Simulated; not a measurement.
# Tm2Ag2Al, a composed functional: a self-consistent calculation at fixed positions

Program: an electronic-structure code (development build), plane waves with its own PAW datasets. The cell is a known structure type with other elements put in, at an estimated volume. It was generated, and needn't be a real material.

## Input

Lengths are in Å, energies in eV and positions fractional. Keys for the starting density, mixing and convergence are left out.

```yaml
crystal:
  lattice:
    - [0.0, 0.0, 4.09579258]
    - [4.34561048, -2.94899045, 2.04789629]
    - [4.34561048, 2.94899045, -2.04789629]
  atoms:
    - { symbol: Tm, position: [0.5, 0.71287, 0.71287] }
    - { symbol: Tm, position: [0.5, 0.28713, 0.28713] }
    - { symbol: Ag, position: [0.7899, 0.7101, 0.2899] }
    - { symbol: Ag, position: [0.2101, 0.2899, 0.7101] }
    - { symbol: Al, position: [0.0, 0.0, 0.0] }
kpoints:
  mp_grid: { grid: [5, 4, 4], shift: [0.0, 0.0, 0.0] }
magnetization:
  spin_polarized: false
scf:
  occupations: { method: fermi_dirac, width: 0.0378 }
  lower_state_search: "off"
hamiltonian:
  pseudopotentials: { kind: paw }
  xc: { exchange: { rpbe: 0.2, rpw86: 0.8 }, correlation: lda }
basis:
  ecutwfc: 420
```

## Result

- Free energy: -42022.3207 eV per cell, -8404.4641 eV per atom (its zero depends on the PAW datasets)
- Energy extrapolated to zero smearing: -42022.2417 eV per cell
- Valence electrons: 87
- k-points at the start of the run: 27
- Spin: not polarised

Electrons near each atom are the smooth valence density's integral over a sphere (radii in Å: Tm 1.40, Ag 1.40, Al 1.40). The spheres may overlap, only waves up to 11 Å⁻¹ are summed, and the values aren't ionic charges.

| Atom | Electrons |
|---|---|
| Tm 1 | 20.98 |
| Tm 2 | 20.98 |
| Ag 3 | 18.41 |
| Ag 4 | 18.41 |
| Al 5 | 2.21 |

Long-wave Fourier components of the smooth valence density, as its integral over the cell times exp(-iG·r), in electrons:

| h k l | d, Å | Re | Im |
|---|---|---|---|
| 0 0 1 | 4.880 | -15.3 | 0.00 |
| 0 1 0 | 4.880 | -15.3 | 0.00 |
| 0 1 1 | 4.346 | -1.04 | 0.00 |
| 1 0 -1 | 3.705 | -19.6 | 0.00 |
| 1 1 0 | 3.705 | -19.6 | 0.00 |
| 1 0 0 | 3.364 | -25.9 | 0.00 |
| 1 1 -1 | 3.364 | -25.9 | 0.00 |
| 0 1 -1 | 2.949 | 10.0 | 0.00 |
| 1 0 -2 | 2.660 | 32.2 | 0.00 |
| 1 1 1 | 2.660 | 32.2 | 0.00 |
| 1 2 0 | 2.660 | 32.2 | 0.00 |
| 1 -1 -1 | 2.660 | 32.2 | 0.00 |
| 0 1 2 | 2.600 | 13.3 | 0.00 |
| 0 2 1 | 2.600 | 13.3 | 0.00 |

This state isn't known to be the ground state.
